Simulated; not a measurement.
# PrCuGa3, PBE: a self-consistent calculation at fixed positions

Program: an electronic-structure code (development build), plane waves with its own PAW datasets. The cell matches entry 4344613 of the Crystallography Open Database, at 1.000 times its volume per atom.

## Input

Lengths are in Å, energies in eV and positions fractional. Keys for the starting density, mixing and convergence are left out.

```yaml
crystal:
  lattice:
    - [0.0, 4.209628, 0.0]
    - [4.209628, 0.0, 0.0]
    - [2.104814, 2.104814, -5.245033]
  atoms:
    - { symbol: Pr, position: [0.1486, 0.1486, 0.7028] }
    - { symbol: Cu, position: [0.51808, 0.51808, 0.96384] }
    - { symbol: Ga, position: [0.89842, 0.39842, 0.20316] }
    - { symbol: Ga, position: [0.39842, 0.89842, 0.20316] }
    - { symbol: Ga, position: [0.7444, 0.7444, 0.5112] }
kpoints:
  mp_grid: { grid: [5, 5, 4], shift: [0.5, 0.5, 0.0] }
magnetization:
  spin_polarized: false
scf:
  occupations: { method: fermi_dirac }
  lower_state_search: "off"
hamiltonian:
  pseudopotentials: { kind: paw }
  xc: pbe
basis:
  ecutwfc: 420
```

## Result

- Free energy: -24910.8025 eV per cell, -4982.1605 eV per atom (its zero depends on the PAW datasets)
- Energy extrapolated to zero smearing: -24910.5646 eV per cell
- Valence electrons: 71
- k-points at the start of the run: 33
- Spin: not polarised

Electrons near each atom are the smooth valence density's integral over a sphere (radii in Å: Pr 1.40, Cu 1.40, Ga 1.40). The spheres may overlap, only waves up to 11 Å⁻¹ are summed, and the values aren't ionic charges.

| Atom | Electrons |
|---|---|
| Pr 1 | 10.36 |
| Cu 2 | 18.84 |
| Ga 3 | 12.17 |
| Ga 4 | 12.17 |
| Ga 5 | 12.32 |

Long-wave Fourier components of the smooth valence density, as its integral over the cell times exp(-iG·r), in electrons:

| h k l | d, Å | Re | Im |
|---|---|---|---|
| 0 0 1 | 5.245 | 9.30 | -7.83 |
| 0 1 0 | 3.907 | -11.9 | 6.02 |
| 0 1 1 | 3.907 | -11.9 | -6.02 |
| 1 0 0 | 3.907 | -11.9 | 6.02 |
| 1 0 1 | 3.907 | -11.9 | -6.02 |
| 1 1 1 | 2.977 | 10.9 | 0.00 |
| 1 -1 0 | 2.977 | 10.9 | 0.00 |
| 0 1 2 | 2.690 | -16.5 | 5.45 |
| 0 1 -1 | 2.690 | -16.5 | -5.45 |
| 1 0 2 | 2.690 | -16.5 | 5.45 |
| 1 0 -1 | 2.690 | -16.5 | -5.45 |
| 0 0 2 | 2.623 | 2.91 | -7.02 |
| 1 1 0 | 2.589 | -1.27 | -23.7 |
| 1 1 2 | 2.589 | -1.27 | 23.7 |

This state isn't known to be the ground state.
